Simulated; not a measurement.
# EuHSiNi, a composed functional: a self-consistent calculation at fixed positions

Program: an electronic-structure code (development build), plane waves with its own PAW datasets. The cell is a known structure type with other elements put in, at an estimated volume. It was generated, and needn't be a real material.

## Input

Lengths are in Å, energies in eV and positions fractional. Keys for the starting density, mixing and convergence are left out.

```yaml
crystal:
  lattice:
    - [4.08812489, 0.0, 0.0]
    - [-2.04406244, 3.54042152, 0.0]
    - [0.0, 0.0, 5.00886803]
  atoms:
    - { symbol: Eu, position: [0.0, 0.0, 0.0] }
    - { symbol: H, position: [0.6667, 0.3333, 0.8759] }
    - { symbol: Si, position: [0.3333, 0.6667, 0.4555] }
    - { symbol: Ni, position: [0.6667, 0.3333, 0.5423] }
kpoints:
  mp_grid: { grid: [3, 3, 2], shift: [0, 0, 0] }
magnetization:
  spin_polarized: false
scf:
  occupations: { method: fermi_dirac }
hamiltonian:
  pseudopotentials: { kind: paw }
  xc:
    exchange: pbe
    correlation: pbe
    exx: [{ coeff: 0.245, omega: 0.526 }, { coeff: 0.094 }]
basis:
  ecutwfc: 420
```

## Result

The hybrid ran on the mesh above. Its free energy and density were then corrected to a 5×5×4 mesh, by adding the change that a PBE run showed between the two meshes.

- Free energy: -15251.5003 eV per cell, -3812.8751 eV per atom (its zero depends on the PAW datasets)
- Valence electrons: 40
- k-points at the start of the run: 8
- Spin: not polarised

Electrons near each atom are the smooth valence density's integral over a sphere (radii in Å: Eu 1.40, H 0.66, Si 1.40, Ni 1.38). The spheres may overlap, only waves up to 11 Å⁻¹ are summed, and the values aren't ionic charges.

| Atom | Electrons |
|---|---|
| Eu 1 | 14.48 |
| H 2 | 0.66 |
| Si 3 | 3.20 |
| Ni 4 | 17.72 |

Long-wave Fourier components of the smooth valence density, as its integral over the cell times exp(-iG·r), in electrons:

| h k l | d, Å | Re | Im |
|---|---|---|---|
| 0 0 1 | 5.009 | -4.27 | 4.12 |
| 0 1 0 | 3.540 | 2.31 | -12.0 |
| 1 0 0 | 3.540 | 2.31 | 12.0 |
| 1 -1 0 | 3.540 | 2.30 | -12.0 |
| 0 1 1 | 2.891 | 19.5 | 8.17 |
| 0 1 -1 | 2.891 | 12.1 | 11.9 |
| 1 0 1 | 2.891 | 12.1 | -11.9 |
| 1 0 -1 | 2.891 | 19.5 | -8.17 |
| 1 -1 1 | 2.891 | 19.5 | 8.16 |
| 1 -1 -1 | 2.891 | 12.1 | 11.9 |
| 0 0 2 | 2.504 | 18.9 | -5.44 |
| 0 1 2 | 2.045 | -2.82 | -5.47 |
| 0 1 -2 | 2.045 | 5.80 | -10.4 |
| 1 0 2 | 2.045 | 5.80 | 10.4 |

A later search on this cell and these settings reached a lower state, so the state above isn't the ground state.
